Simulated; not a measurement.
# Ge15, r2SCAN: a self-consistent calculation at fixed positions

Program: an electronic-structure code (development build), plane waves with its own PAW datasets. The cell is a known structure type with other elements put in, then strained and with its atoms displaced. It was generated, and needn't be a real material.

## Input

Lengths are in Å, energies in eV and positions fractional. Keys for the starting density, mixing and convergence are left out.

```yaml
crystal:
  lattice:
    - [3.95541, 2.259781, 5.598265]
    - [-3.911183, 2.212193, 5.586624]
    - [-0.019098, -4.73732, 5.698897]
  atoms:
    - { symbol: Ge, position: [0.543056, 0.506731, 0.508013] }
    - { symbol: Ge, position: [0.798759, 0.343324, 0.796973] }
    - { symbol: Ge, position: [0.818266, 0.814401, 0.300444] }
    - { symbol: Ge, position: [0.326021, 0.805339, 0.800691] }
    - { symbol: Ge, position: [0.150914, 0.70018, 0.168626] }
    - { symbol: Ge, position: [0.674614, 0.200547, 0.214483] }
    - { symbol: Ge, position: [0.150528, 0.243152, 0.695941] }
    - { symbol: Ge, position: [0.04663, 0.287812, 0.974575] }
    - { symbol: Ge, position: [0.980282, 0.999279, 0.361924] }
    - { symbol: Ge, position: [0.34332, 0.990708, 0.071985] }
    - { symbol: Ge, position: [0.982143, 0.697526, 0.971138] }
    - { symbol: Ge, position: [0.708371, 0.991126, 0.994301] }
    - { symbol: Ge, position: [0.999738, 0.997854, 0.677672] }
    - { symbol: Ge, position: [0.629971, 0.63871, 0.613455] }
    - { symbol: Ge, position: [0.382985, 0.405686, 0.377617] }
kpoints:
  mp_grid: { grid: [3, 3, 3], shift: [0.5, 0.5, 0.5] }
magnetization:
  spin_polarized: false
scf:
  occupations: { method: methfessel_paxton, width: 0.1599 }
  lower_state_search: "off"
hamiltonian:
  pseudopotentials: { kind: paw }
  xc: r2scan
basis:
  ecutwfc: 500
```

## Result

- Free energy: -64521.8420 eV per cell, -4301.4561 eV per atom (its zero depends on the PAW datasets)
- Energy extrapolated to zero smearing: -64521.8438 eV per cell
- Valence electrons: 210
- k-points at the start of the run: 14
- Spin: not polarised

Electrons near each atom are the smooth valence density's integral over a sphere (radii in Å: Ge 1.40). The spheres may overlap, only waves up to 11 Å⁻¹ are summed, and the values aren't ionic charges.

| Atom | Electrons |
|---|---|
| Ge 1 | 13.83 |
| Ge 2 | 13.54 |
| Ge 3 | 13.75 |
| Ge 4 | 13.22 |
| Ge 5 | 13.56 |
| Ge 6 | 13.28 |
| Ge 7 | 13.73 |
| Ge 8 | 13.57 |
| Ge 9 | 13.19 |
| Ge 10 | 12.97 |
| Ge 11 | 13.43 |
| Ge 12 | 13.49 |
| Ge 13 | 13.34 |
| Ge 14 | 14.33 |
| Ge 15 | 13.36 |

Long-wave Fourier components of the smooth valence density, as its integral over the cell times exp(-iG·r), in electrons:

| h k l | d, Å | Re | Im |
|---|---|---|---|
| 0 0 1 | 6.514 | 12.4 | 1.73 |
| 1 0 0 | 6.348 | 21.6 | 8.19 |
| 0 1 0 | 6.281 | 14.9 | 4.80 |
| 1 1 1 | 5.626 | 32.2 | 5.93 |
| 0 1 1 | 5.368 | 34.2 | -7.58 |
| 1 0 1 | 5.349 | 29.1 | 0.90 |
| 1 1 0 | 5.294 | 29.9 | 0.65 |
| 1 0 -1 | 4.022 | 15.9 | -14.0 |
| 0 1 -1 | 3.980 | 14.8 | 11.4 |
| 1 -1 0 | 3.933 | 21.4 | 2.16 |
| 1 1 2 | 3.660 | -43.4 | 6.46 |
| 2 1 1 | 3.578 | -38.4 | 2.84 |
| 1 2 1 | 3.559 | -61.2 | 4.75 |
| 1 1 -1 | 3.392 | -78.4 | 6.49 |

This state isn't known to be the ground state.
